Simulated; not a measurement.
# Ca2H2I2, r2SCAN: a self-consistent calculation at fixed positions

Program: an electronic-structure code (development build), plane waves with its own PAW datasets. The cell is a known structure type with other elements put in, at an estimated volume, with no exact symmetry. It was generated, and needn't be a real material.

## Input

Lengths are in Å, energies in eV and positions fractional. Keys for the starting density, mixing and convergence are left out.

```yaml
crystal:
  lattice:
    - [4.21306921, 0.09176867, 0.07177361]
    - [0.09176867, 4.09881913, 0.04404738]
    - [0.14717561, 0.09032217, 8.81843881]
  atoms:
    - { symbol: Ca, position: [0.005597, 0.488549, 0.142407] }
    - { symbol: Ca, position: [0.527662, 0.990129, 0.870626] }
    - { symbol: H, position: [0.983687, 0.967111, 3.2e-05] }
    - { symbol: H, position: [0.516006, 0.496807, 0.998668] }
    - { symbol: I, position: [0.006168, 0.506383, 0.678033] }
    - { symbol: I, position: [0.481211, 0.025483, 0.336512] }
kpoints:
  mp_grid: { grid: [4, 5, 2], shift: [0.5, 0.0, 0.0] }
magnetization:
  spin_polarized: false
scf:
  occupations: { method: fermi_dirac, width: 0.0669 }
  lower_state_search: "off"
hamiltonian:
  pseudopotentials: { kind: paw }
  xc: r2scan
basis:
  ecutwfc: 500
```

## Result

- Free energy: -18738.7521 eV per cell, -3123.1254 eV per atom (its zero depends on the PAW datasets)
- Energy extrapolated to zero smearing: -18738.7521 eV per cell
- Valence electrons: 56
- k-points at the start of the run: 20
- Spin: not polarised

Electrons near each atom are the smooth valence density's integral over a sphere (radii in Å: Ca 1.40, H 0.66, I 1.40). The spheres may overlap, only waves up to 11 Å⁻¹ are summed, and the values aren't ionic charges.

| Atom | Electrons |
|---|---|
| Ca 1 | 8.30 |
| Ca 2 | 8.33 |
| H 3 | 0.66 |
| H 4 | 0.66 |
| I 5 | 15.13 |
| I 6 | 15.12 |

Long-wave Fourier components of the smooth valence density, as its integral over the cell times exp(-iG·r), in electrons:

| h k l | d, Å | Re | Im |
|---|---|---|---|
| 0 0 1 | 8.813 | -1.31 | 0.23 |
| 0 0 2 | 4.407 | -14.2 | 1.48 |
| 1 0 0 | 4.208 | 0.18 | -0.83 |
| 0 1 0 | 4.095 | -0.17 | -1.40 |
| 1 0 1 | 3.847 | -1.25 | 13.3 |
| 1 0 -1 | 3.750 | 2.39 | -9.54 |
| 0 1 1 | 3.742 | -3.25 | -10.2 |
| 0 1 -1 | 3.686 | 2.24 | 12.0 |
| 1 0 2 | 3.095 | -2.96 | -27.5 |
| 0 1 2 | 3.030 | 3.52 | 28.7 |
| 1 1 0 | 3.001 | -29.6 | 1.83 |
| 1 0 -2 | 2.994 | -2.06 | 28.7 |
| 0 1 -2 | 2.970 | 1.47 | -26.7 |
| 0 0 3 | 2.938 | 12.0 | -1.54 |

This state isn't known to be the ground state.
